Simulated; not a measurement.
# Fe2Cr4S8, r2SCAN: a self-consistent calculation at fixed positions

Program: an electronic-structure code (development build), plane waves with its own PAW datasets. The cell is strained, with displaced atoms. It was generated, and needn't be a real material.

## Input

Lengths are in Å, energies in eV and positions fractional. Keys for the starting density, mixing and convergence are left out.

```yaml
crystal:
  lattice:
    - [-0.085849, 5.103856, 5.309546]
    - [4.91341, 0.10575, 5.117946]
    - [5.029244, 5.02809, -0.010084]
  atoms:
    - { symbol: Fe, position: [0.000983, 0.012771, 0.997264] }
    - { symbol: Fe, position: [0.235216, 0.255938, 0.24926] }
    - { symbol: Cr, position: [0.613134, 0.626164, 0.629639] }
    - { symbol: Cr, position: [0.116497, 0.620096, 0.629477] }
    - { symbol: Cr, position: [0.618333, 0.629897, 0.125772] }
    - { symbol: Cr, position: [0.619963, 0.115418, 0.637855] }
    - { symbol: S, position: [0.37599, 0.383417, 0.390047] }
    - { symbol: S, position: [0.404131, 0.865597, 0.861095] }
    - { symbol: S, position: [0.375181, 0.38873, 0.842532] }
    - { symbol: S, position: [0.86315, 0.414969, 0.853247] }
    - { symbol: S, position: [0.849445, 0.388055, 0.382342] }
    - { symbol: S, position: [0.871108, 0.866328, 0.876138] }
    - { symbol: S, position: [0.371547, 0.852831, 0.39076] }
    - { symbol: S, position: [0.866538, 0.862198, 0.412972] }
kpoints:
  mp_grid: { grid: [3, 3, 3], shift: [0.5, 0.5, 0.0] }
magnetization:
  spin_polarized: false
scf:
  occupations: { method: fermi_dirac }
  lower_state_search: "off"
hamiltonian:
  pseudopotentials: { kind: paw }
  xc: r2scan
basis:
  ecutwfc: 500
```

## Result

- Free energy: -29749.7154 eV per cell, -2124.9797 eV per atom (its zero depends on the PAW datasets)
- Energy extrapolated to zero smearing: -29749.2823 eV per cell
- Valence electrons: 136
- k-points at the start of the run: 14
- Spin: not polarised

Electrons near each atom are the smooth valence density's integral over a sphere (radii in Å: Fe 1.40, Cr 1.40, S 1.32). The spheres may overlap, only waves up to 11 Å⁻¹ are summed, and the values aren't ionic charges.

| Atom | Electrons |
|---|---|
| Fe 1 | 15.44 |
| Fe 2 | 15.48 |
| Cr 3 | 13.31 |
| Cr 4 | 13.38 |
| Cr 5 | 13.19 |
| Cr 6 | 13.26 |
| S 7 | 5.35 |
| S 8 | 5.42 |
| S 9 | 5.41 |
| S 10 | 5.44 |
| S 11 | 5.37 |
| S 12 | 5.35 |
| S 13 | 5.39 |
| S 14 | 5.38 |

Long-wave Fourier components of the smooth valence density, as its integral over the cell times exp(-iG·r), in electrons:

| h k l | d, Å | Re | Im |
|---|---|---|---|
| 1 0 0 | 5.996 | -4.16 | 3.83 |
| 0 0 1 | 5.883 | -4.84 | 7.48 |
| 1 1 1 | 5.867 | -5.73 | -6.40 |
| 0 1 0 | 5.708 | -5.59 | 5.21 |
| 1 1 0 | 5.213 | -1.78 | -1.95 |
| 0 1 1 | 5.011 | 0.10 | -0.46 |
| 1 0 1 | 5.011 | -0.79 | -1.05 |
| 1 0 -1 | 3.686 | 25.3 | 2.29 |
| 2 1 1 | 3.679 | 25.1 | 0.56 |
| 1 1 2 | 3.556 | 25.1 | 0.66 |
| 0 1 -1 | 3.550 | 25.3 | -1.56 |
| 1 2 1 | 3.543 | 24.8 | -1.46 |
| 1 -1 0 | 3.531 | 24.8 | 3.75 |
| 2 1 0 | 3.186 | 21.9 | 25.1 |

This state isn't known to be the ground state.
